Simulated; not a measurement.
# Be4V2P4, PBE: a self-consistent calculation at fixed positions

Program: an electronic-structure code (development build), plane waves with its own PAW datasets. The cell is a known structure type with other elements put in, at an estimated volume. It was generated, and needn't be a real material.

## Input

Lengths are in Å, energies in eV and positions fractional. Keys for the starting density, mixing and convergence are left out.

```yaml
crystal:
  lattice:
    - [3.051717, 0.0, 0.0]
    - [1.525858, -4.963584, 0.0]
    - [0.0, 0.0, -7.48387]
  atoms:
    - { symbol: Be, position: [0.142, 0.716, 0.931] }
    - { symbol: Be, position: [0.858, 0.284, 0.431] }
    - { symbol: Be, position: [0.858, 0.284, 0.069] }
    - { symbol: Be, position: [0.142, 0.716, 0.569] }
    - { symbol: V, position: [0.406, 0.188, 0.75] }
    - { symbol: V, position: [0.594, 0.812, 0.25] }
    - { symbol: P, position: [0.755, 0.49, 0.75] }
    - { symbol: P, position: [0.245, 0.51, 0.25] }
    - { symbol: P, position: [0.5, 0.0, 0.0] }
    - { symbol: P, position: [0.5, 0.0, 0.5] }
kpoints:
  mp_grid: { grid: [6, 4, 3], shift: [0.5, 0.0, 0.0] }
magnetization:
  spin_polarized: false
scf:
  occupations: { method: fermi_dirac }
  lower_state_search: "off"
hamiltonian:
  pseudopotentials: { kind: paw }
  xc: pbe
basis:
  ecutwfc: 420
```

## Result

- Free energy: -9215.0780 eV per cell, -921.5078 eV per atom (its zero depends on the PAW datasets)
- Energy extrapolated to zero smearing: -9214.9865 eV per cell
- Valence electrons: 54
- k-points at the start of the run: 24
- Spin: not polarised

Electrons near each atom are the smooth valence density's integral over a sphere (radii in Å: Be 1.31, V 1.40, P 1.39). The spheres may overlap, only waves up to 11 Å⁻¹ are summed, and the values aren't ionic charges.

| Atom | Electrons |
|---|---|
| Be 1 | 2.17 |
| Be 2 | 2.17 |
| Be 3 | 2.17 |
| Be 4 | 2.17 |
| V 5 | 13.34 |
| V 6 | 13.34 |
| P 7 | 5.25 |
| P 8 | 5.25 |
| P 9 | 5.58 |
| P 10 | 5.58 |

Long-wave Fourier components of the smooth valence density, as its integral over the cell times exp(-iG·r), in electrons:

| h k l | d, Å | Re | Im |
|---|---|---|---|
| 0 1 0 | 4.964 | 7.30 | 0.00 |
| 0 1 1 | 4.136 | 17.5 | 0.00 |
| 0 1 -1 | 4.136 | -17.5 | 0.00 |
| 0 0 2 | 3.742 | -17.0 | 0.00 |
| 0 1 2 | 2.988 | 0.68 | 0.00 |
| 0 1 -2 | 2.988 | 0.68 | 0.00 |
| 1 0 0 | 2.917 | -15.9 | 0.00 |
| 1 1 0 | 2.917 | -15.9 | 0.00 |
| 1 0 1 | 2.718 | 6.34 | 0.00 |
| 1 0 -1 | 2.718 | -6.34 | 0.00 |
| 1 1 1 | 2.718 | -6.34 | 0.00 |
| 1 1 -1 | 2.718 | 6.34 | 0.00 |
| 0 2 0 | 2.482 | -6.93 | 0.00 |
| 0 2 1 | 2.356 | 9.40 | 0.00 |

This state isn't known to be the ground state.
